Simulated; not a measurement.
# Ga4Te8Sr2, r2SCAN: a self-consistent calculation at fixed positions

Program: an electronic-structure code (development build), plane waves with its own PAW datasets. The cell is a slab in vacuum. It was generated, and needn't be a real material.

## Input

Lengths are in Å, energies in eV and positions fractional. Keys for the starting density, mixing and convergence are left out.

```yaml
crystal:
  lattice:
    - [6.718997, 0.0, 0.0]
    - [-3.586491, -5.889346, 0.0]
    - [0.0, 0.0, 26.71167272]
  atoms:
    - { symbol: Ga, position: [0.782504, 0.226082, 0.31821294] }
    - { symbol: Ga, position: [0.215375, 0.71783, 0.32411045] }
    - { symbol: Ga, position: [0.258382, 0.805404, 0.5328036] }
    - { symbol: Ga, position: [0.764043, 0.256767, 0.54434267] }
    - { symbol: Te, position: [0.017253, 0.555542, 0.62680961] }
    - { symbol: Te, position: [0.484561, 0.999766, 0.68178706] }
    - { symbol: Te, position: [0.989112, 0.491396, 0.46766267] }
    - { symbol: Te, position: [0.554608, 0.037971, 0.39779028] }
    - { symbol: Te, position: [0.799654, 0.653773, 0.32232581] }
    - { symbol: Te, position: [0.198209, 0.337704, 0.32000532] }
    - { symbol: Te, position: [0.654978, 0.816385, 0.54076334] }
    - { symbol: Te, position: [0.345552, 0.214251, 0.53404619] }
    - { symbol: Sr, position: [0.562174, 0.538589, 0.64691388] }
    - { symbol: Sr, position: [0.475528, 0.500346, 0.43232168] }
kpoints:
  mp_grid: { grid: [3, 3, 1], shift: [0.0, 0.5, 0.0] }
magnetization:
  spin_polarized: false
scf:
  occupations: { method: fermi_dirac }
  lower_state_search: "off"
hamiltonian:
  pseudopotentials: { kind: paw }
  xc: r2scan
efield:
  axis: 3
  dipole_correction: true
basis:
  ecutwfc: 500
```

## Result

- Free energy: -78237.1136 eV per cell, -5588.3653 eV per atom (its zero depends on the PAW datasets)
- Energy extrapolated to zero smearing: -78236.9981 eV per cell
- Valence electrons: 200
- k-points at the start of the run: 5
- Spin: not polarised

Electrons near each atom are the smooth valence density's integral over a sphere (radii in Å: Ga 1.40, Te 1.40, Sr 1.40). The spheres may overlap, only waves up to 11 Å⁻¹ are summed, and the values aren't ionic charges.

| Atom | Electrons |
|---|---|
| Ga 1 | 11.96 |
| Ga 2 | 11.85 |
| Ga 3 | 11.96 |
| Ga 4 | 11.93 |
| Te 5 | 14.05 |
| Te 6 | 13.98 |
| Te 7 | 14.22 |
| Te 8 | 14.11 |
| Te 9 | 14.09 |
| Te 10 | 14.21 |
| Te 11 | 14.18 |
| Te 12 | 14.21 |
| Sr 13 | 7.95 |
| Sr 14 | 7.97 |

Long-wave Fourier components of the smooth valence density, as its integral over the cell times exp(-iG·r), in electrons:

| h k l | d, Å | Re | Im |
|---|---|---|---|
| 0 0 1 | 26.712 | -142 | -21.4 |
| 0 0 2 | 13.356 | 26.5 | 9.86 |
| 0 0 3 | 8.904 | 35.8 | 26.2 |
| 0 0 4 | 6.678 | -7.67 | -47.8 |
| 1 -1 0 | 5.932 | -50.5 | -1.12 |
| 0 1 0 | 5.889 | -17.9 | 0.55 |
| 1 -1 1 | 5.791 | 44.4 | -3.71 |
| 1 -1 -1 | 5.791 | 27.2 | 6.81 |
| 0 1 1 | 5.751 | 5.46 | 12.2 |
| 0 1 -1 | 5.751 | 19.3 | -12.2 |
| 1 0 0 | 5.739 | -15.3 | 4.56 |
| 1 0 1 | 5.611 | 14.2 | -18.8 |
| 1 0 -1 | 5.611 | 11.4 | 12.3 |
| 1 -1 2 | 5.421 | -15.1 | 0.68 |

This state isn't known to be the ground state.
